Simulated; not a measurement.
# CdF6Cr, PBE +U: a self-consistent calculation at fixed positions

Program: an electronic-structure code (development build), plane waves with its own PAW datasets. The cell is a crystal's, with a point defect. It was generated, and needn't be a real material.

## Input

Lengths are in Å, energies in eV and positions fractional. Keys for the starting density, mixing and convergence are left out.

```yaml
crystal:
  lattice:
    - [2.577104, 4.399334, -0.044672]
    - [-2.575896, 4.398637, -0.079475]
    - [0.031365, -2.998081, 4.709126]
  atoms:
    - { symbol: Cd, position: [0.519748, 0.447861, 0.454931], spin: 0.6 }
    - { symbol: F, position: [0.034852, 0.001648, 0.999405], spin: 0.6 }
    - { symbol: F, position: [0.236563, 0.594915, 0.770439], spin: 0.6 }
    - { symbol: F, position: [0.917054, 0.232065, 0.75768], spin: 0.6 }
    - { symbol: F, position: [0.619543, 0.917686, 0.795492], spin: 0.6 }
    - { symbol: F, position: [0.803746, 0.365644, 0.245439], spin: 0.6 }
    - { symbol: Cr, position: [0.042728, 0.716123, 0.162387], spin: -2.0 }
    - { symbol: F, position: [0.343406, 0.127037, 0.226335], spin: 0.6 }
kpoints:
  mp_grid: { grid: [4, 4, 4], shift: [0.0, 0.5, 0.5] }
magnetization:
  spin_polarized: true
scf:
  occupations: { method: fermi_dirac }
  lower_state_search: "off"
hamiltonian:
  pseudopotentials: { kind: paw }
  xc: pbe
  hubbard:
    projectors: all-electron-ortho-atomic
    sites: [{ species: Cr, l: d, u_eff: 3.18 }]
total_charge: -1
basis:
  ecutwfc: 420
```

## Result

- Free energy: -16463.8748 eV per cell, -2057.9844 eV per atom (its zero depends on the PAW datasets)
- Valence electrons: 77
- Spin: collinear
- Total spin moment of the cell: about -3.0 μB

Electrons near each atom are the smooth valence density's integral over a sphere (radii in Å: Cd 1.40, F 0.96, Cr 1.40). The spheres may overlap, only waves up to 11 Å⁻¹ are summed, and the values aren't ionic charges. The spin moments are the program's own, from other spheres that don't overlap.

| Atom | Electrons | Spin moment, μB |
|---|---|---|
| Cd 1 | 19.27 | 0.01 |
| F 2 | 6.61 | 0.67 |
| F 3 | 6.62 | 0.22 |
| F 4 | 6.70 | 0.07 |
| F 5 | 6.64 | 0.10 |
| F 6 | 6.70 | 0.10 |
| Cr 7 | 12.92 | -3.35 |
| F 8 | 6.77 | 0.18 |

Eigenvalues of the Hubbard occupation matrices (spin up; spin down):

- Cr 7 3d: 0.02 0.02 0.03 0.06 0.07; 0.50 0.96 0.98 0.99 0.99

Long-wave Fourier components of the smooth valence density, as its integral over the cell times exp(-iG·r), in electrons:

| h k l | d, Å | Re | Im |
|---|---|---|---|
| 0 0 1 | 4.666 | 0.39 | -7.93 |
| 1 0 0 | 4.235 | 0.68 | -0.46 |
| 1 1 -1 | 4.230 | -12.6 | 2.89 |
| 0 1 0 | 4.205 | -10.2 | -3.18 |
| 0 1 -1 | 3.797 | 21.5 | 3.60 |
| 1 0 -1 | 3.758 | 26.1 | -2.98 |
| 1 1 0 | 3.677 | 18.7 | 7.57 |
| 1 1 -2 | 2.777 | 11.6 | -4.56 |
| 1 0 1 | 2.747 | 18.3 | -5.06 |
| 0 1 1 | 2.716 | 15.2 | 14.0 |
| 1 -1 0 | 2.576 | 1.42 | -7.20 |
| 2 1 -1 | 2.549 | -0.67 | -3.47 |
| 1 2 -1 | 2.548 | -0.60 | -2.67 |
| 0 1 -2 | 2.397 | -10.1 | 4.09 |

This state isn't known to be the ground state.
